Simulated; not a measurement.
# Na2O10Te2Ta2, PBE: a self-consistent calculation at fixed positions

Program: an electronic-structure code (development build), plane waves with its own PAW datasets. The cell is a known structure type with other elements put in, at an estimated volume. It was generated, and needn't be a real material.

## Input

Lengths are in Å, energies in eV and positions fractional. Keys for the starting density, mixing and convergence are left out.

```yaml
crystal:
  lattice:
    - [3.605319, 4.697504, 0.0]
    - [3.605319, -4.697504, 0.0]
    - [3.274502, 0.0, -7.096424]
  atoms:
    - { symbol: Na, position: [0.321, 0.679, 0.25] }
    - { symbol: Na, position: [0.679, 0.321, 0.75] }
    - { symbol: O, position: [0.062, 0.938, 0.25] }
    - { symbol: O, position: [0.938, 0.062, 0.75] }
    - { symbol: Te, position: [0.3183, 0.6817, 0.75] }
    - { symbol: Te, position: [0.6817, 0.3183, 0.25] }
    - { symbol: O, position: [0.641, 0.741, 0.594] }
    - { symbol: O, position: [0.259, 0.359, 0.906] }
    - { symbol: O, position: [0.359, 0.259, 0.406] }
    - { symbol: O, position: [0.741, 0.641, 0.094] }
    - { symbol: Ta, position: [0.0, 0.0, 0.0] }
    - { symbol: Ta, position: [0.0, 0.0, 0.5] }
    - { symbol: O, position: [0.294, 0.894, 0.89] }
    - { symbol: O, position: [0.106, 0.706, 0.61] }
    - { symbol: O, position: [0.706, 0.106, 0.11] }
    - { symbol: O, position: [0.894, 0.294, 0.39] }
kpoints:
  mp_grid: { grid: [4, 4, 3], shift: [0.5, 0.5, 0.0] }
magnetization:
  spin_polarized: false
scf:
  occupations: { method: gaussian, width: 0.2197 }
  lower_state_search: "off"
hamiltonian:
  pseudopotentials: { kind: paw }
  xc: pbe
basis:
  ecutwfc: 420
```

## Result

- Free energy: -42473.4017 eV per cell, -2654.5876 eV per atom (its zero depends on the PAW datasets)
- Energy extrapolated to zero smearing: -42473.3952 eV per cell
- Valence electrons: 136
- k-points at the start of the run: 16
- Spin: not polarised

Electrons near each atom are the smooth valence density's integral over a sphere (radii in Å: Na 1.40, O 0.95, Te 1.40, Ta 1.40). The spheres may overlap, only waves up to 11 Å⁻¹ are summed, and the values aren't ionic charges.

| Atom | Electrons |
|---|---|
| Na 1 | 8.21 |
| Na 2 | 8.21 |
| O 3 | 5.71 |
| O 4 | 5.71 |
| Te 5 | 15.18 |
| Te 6 | 15.18 |
| O 7 | 5.78 |
| O 8 | 5.78 |
| O 9 | 5.78 |
| O 10 | 5.78 |
| Ta 11 | 11.37 |
| Ta 12 | 11.37 |
| O 13 | 5.79 |
| O 14 | 5.79 |
| O 15 | 5.79 |
| O 16 | 5.79 |

Long-wave Fourier components of the smooth valence density, as its integral over the cell times exp(-iG·r), in electrons:

| h k l | d, Å | Re | Im |
|---|---|---|---|
| 0 1 0 | 5.372 | 10.7 | 0.00 |
| 1 0 0 | 5.372 | 10.7 | 0.00 |
| 0 1 1 | 5.236 | -13.6 | 0.00 |
| 1 0 1 | 5.236 | 13.6 | 0.00 |
| 1 -1 0 | 4.697 | 0.70 | 0.00 |
| 1 -1 -1 | 3.917 | 11.7 | 0.00 |
| 1 -1 1 | 3.917 | -11.7 | 0.00 |
| 1 0 -1 | 3.713 | -17.6 | 0.00 |
| 0 1 -1 | 3.713 | 17.6 | 0.00 |
| 0 1 2 | 3.580 | 38.7 | 0.00 |
| 1 0 2 | 3.580 | 38.7 | 0.00 |
| 0 0 2 | 3.548 | -18.7 | 0.00 |
| 1 1 0 | 3.274 | 50.0 | 0.00 |
| 1 1 2 | 3.153 | -27.4 | 0.00 |

This state isn't known to be the ground state.
